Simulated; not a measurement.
# Rb2Cd8Li6, PBE: a self-consistent calculation at fixed positions

Program: an electronic-structure code (development build), plane waves with its own PAW datasets. The cell is a slab in vacuum. It was generated, and needn't be a real material.

## Input

Lengths are in Å, energies in eV and positions fractional. Keys for the starting density, mixing and convergence are left out.

```yaml
crystal:
  lattice:
    - [11.595635, 0.0, 0.0]
    - [0.054826, -4.310713, 0.0]
    - [0.0, 0.0, 17.383842]
  atoms:
    - { symbol: Rb, position: [0.461908, 0.957172, 0.020195] }
    - { symbol: Rb, position: [0.352898, 0.024261, 0.247964] }
    - { symbol: Cd, position: [0.110741, 0.010004, 0.053164] }
    - { symbol: Cd, position: [0.989242, 0.033817, 0.293624] }
    - { symbol: Cd, position: [0.054511, 0.511973, 0.182819] }
    - { symbol: Cd, position: [0.908712, 0.522354, 0.400434] }
    - { symbol: Cd, position: [0.724057, 0.976287, 0.220157] }
    - { symbol: Cd, position: [0.569974, 0.020513, 0.445515] }
    - { symbol: Cd, position: [0.768735, 0.52458, 0.096909] }
    - { symbol: Cd, position: [0.641098, 0.4429, 0.328462] }
    - { symbol: Li, position: [0.230376, 0.529398, 0.083897] }
    - { symbol: Li, position: [0.079694, 0.523761, 0.332663] }
    - { symbol: Li, position: [0.5935, 0.532404, 0.193227] }
    - { symbol: Li, position: [0.44708, 0.499782, 0.41087] }
    - { symbol: Li, position: [0.927062, 0.982625, 0.138177] }
    - { symbol: Li, position: [0.780017, 0.959419, 0.376211] }
kpoints:
  mp_grid: { grid: [2, 4, 1], shift: [0.5, 0.0, 0.0] }
magnetization:
  spin_polarized: false
scf:
  occupations: { method: fermi_dirac }
  lower_state_search: "off"
hamiltonian:
  pseudopotentials: { kind: paw }
  xc: pbe
basis:
  ecutwfc: 420
```

## Result

- Free energy: -73794.8779 eV per cell, -4612.1799 eV per atom (its zero depends on the PAW datasets)
- Energy extrapolated to zero smearing: -73794.7481 eV per cell
- Valence electrons: 196
- k-points at the start of the run: 4
- Spin: not polarised

Electrons near each atom are the smooth valence density's integral over a sphere (radii in Å: Rb 1.40, Cd 1.40, Li 1.40). The spheres may overlap, only waves up to 11 Å⁻¹ are summed, and the values aren't ionic charges.

| Atom | Electrons |
|---|---|
| Rb 1 | 7.44 |
| Rb 2 | 7.46 |
| Cd 3 | 18.70 |
| Cd 4 | 18.82 |
| Cd 5 | 18.77 |
| Cd 6 | 18.76 |
| Cd 7 | 18.77 |
| Cd 8 | 18.71 |
| Cd 9 | 18.67 |
| Cd 10 | 18.81 |
| Li 11 | 2.65 |
| Li 12 | 2.98 |
| Li 13 | 2.81 |
| Li 14 | 2.57 |
| Li 15 | 2.78 |
| Li 16 | 2.84 |

Long-wave Fourier components of the smooth valence density, as its integral over the cell times exp(-iG·r), in electrons:

| h k l | d, Å | Re | Im |
|---|---|---|---|
| 0 0 1 | 17.384 | 5.46 | -132 |
| 1 0 0 | 11.595 | 26.0 | 46.5 |
| 1 0 1 | 9.646 | 57.6 | -48.0 |
| 1 0 -1 | 9.646 | -16.9 | 3.68 |
| 0 0 2 | 8.692 | -16.4 | 3.31 |
| 1 0 2 | 6.955 | -34.1 | -31.0 |
| 1 0 -2 | 6.955 | -0.82 | 3.98 |
| 2 0 0 | 5.797 | 20.8 | -33.6 |
| 0 0 3 | 5.795 | 11.9 | -32.6 |
| 2 0 1 | 5.500 | -45.1 | -18.4 |
| 2 0 -1 | 5.500 | -2.14 | 0.34 |
| 1 0 3 | 5.183 | 14.0 | -5.70 |
| 1 0 -3 | 5.183 | -7.94 | -1.27 |
| 2 0 2 | 4.823 | -3.85 | 30.0 |

This state isn't known to be the ground state.
